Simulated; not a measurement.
# Eu4Ag4, a composed functional: a self-consistent calculation at fixed positions

Program: an electronic-structure code (development build), plane waves with its own PAW datasets. The cell is disordered. It was generated, and needn't be a real material.

## Input

Lengths are in Å, energies in eV and positions fractional. Keys for the starting density, mixing and convergence are left out.

```yaml
crystal:
  lattice:
    - [6.980612, -0.609766, 0.394189]
    - [0.667837, 5.749337, -0.537554]
    - [-0.530436, 0.50352, 6.295914]
  atoms:
    - { symbol: Eu, position: [0.030592, 0.95216, 0.376159] }
    - { symbol: Eu, position: [0.573489, 0.664, 0.527111] }
    - { symbol: Eu, position: [0.257652, 0.907812, 0.892536] }
    - { symbol: Eu, position: [0.785042, 0.092327, 0.836508] }
    - { symbol: Ag, position: [0.209115, 0.441197, 0.298759] }
    - { symbol: Ag, position: [0.000517, 0.521037, 0.673182] }
    - { symbol: Ag, position: [0.617963, 0.182747, 0.28907] }
    - { symbol: Ag, position: [0.423297, 0.404782, 0.925412] }
kpoints:
  mp_grid: { grid: [3, 3, 3], shift: [0.5, 0.0, 0.0] }
magnetization:
  spin_polarized: false
scf:
  occupations: { method: fermi_dirac }
  lower_state_search: standard
hamiltonian:
  pseudopotentials: { kind: paw }
  xc: { exchange: r2scan, correlation: pbe }
basis:
  ecutwfc: 500
```

## Result

- Free energy: -65498.4982 eV per cell, -8187.3123 eV per atom (its zero depends on the PAW datasets)
- Energy extrapolated to zero smearing: -65498.2040 eV per cell
- Valence electrons: 144
- k-points at the start of the run: 14
- Spin: not polarised

Electrons near each atom are the smooth valence density's integral over a sphere (radii in Å: Eu 1.40, Ag 1.40). The spheres may overlap, only waves up to 11 Å⁻¹ are summed, and the values aren't ionic charges.

| Atom | Electrons |
|---|---|
| Eu 1 | 14.68 |
| Eu 2 | 14.65 |
| Eu 3 | 14.69 |
| Eu 4 | 14.67 |
| Ag 5 | 18.00 |
| Ag 6 | 18.01 |
| Ag 7 | 18.00 |
| Ag 8 | 18.04 |

Long-wave Fourier components of the smooth valence density, as its integral over the cell times exp(-iG·r), in electrons:

| h k l | d, Å | Re | Im |
|---|---|---|---|
| 1 0 0 | 7.012 | -2.63 | -9.83 |
| 0 0 1 | 6.333 | -7.80 | 3.74 |
| 0 1 0 | 5.810 | -9.84 | -12.6 |
| 1 0 -1 | 4.781 | -8.78 | -18.5 |
| 1 0 1 | 4.623 | -21.2 | -5.43 |
| 1 1 0 | 4.524 | 16.6 | 30.4 |
| 1 -1 0 | 4.426 | -2.75 | 7.88 |
| 0 1 -1 | 4.329 | 24.4 | -9.03 |
| 0 1 1 | 4.235 | -4.89 | -20.4 |
| 1 1 -1 | 3.751 | -5.16 | 13.4 |
| 1 -1 -1 | 3.635 | -3.81 | 0.10 |
| 1 -1 1 | 3.620 | 1.26 | -14.9 |
| 1 1 1 | 3.615 | 32.5 | 6.83 |
| 2 0 0 | 3.506 | 7.15 | -16.4 |

This state isn't known to be the ground state.
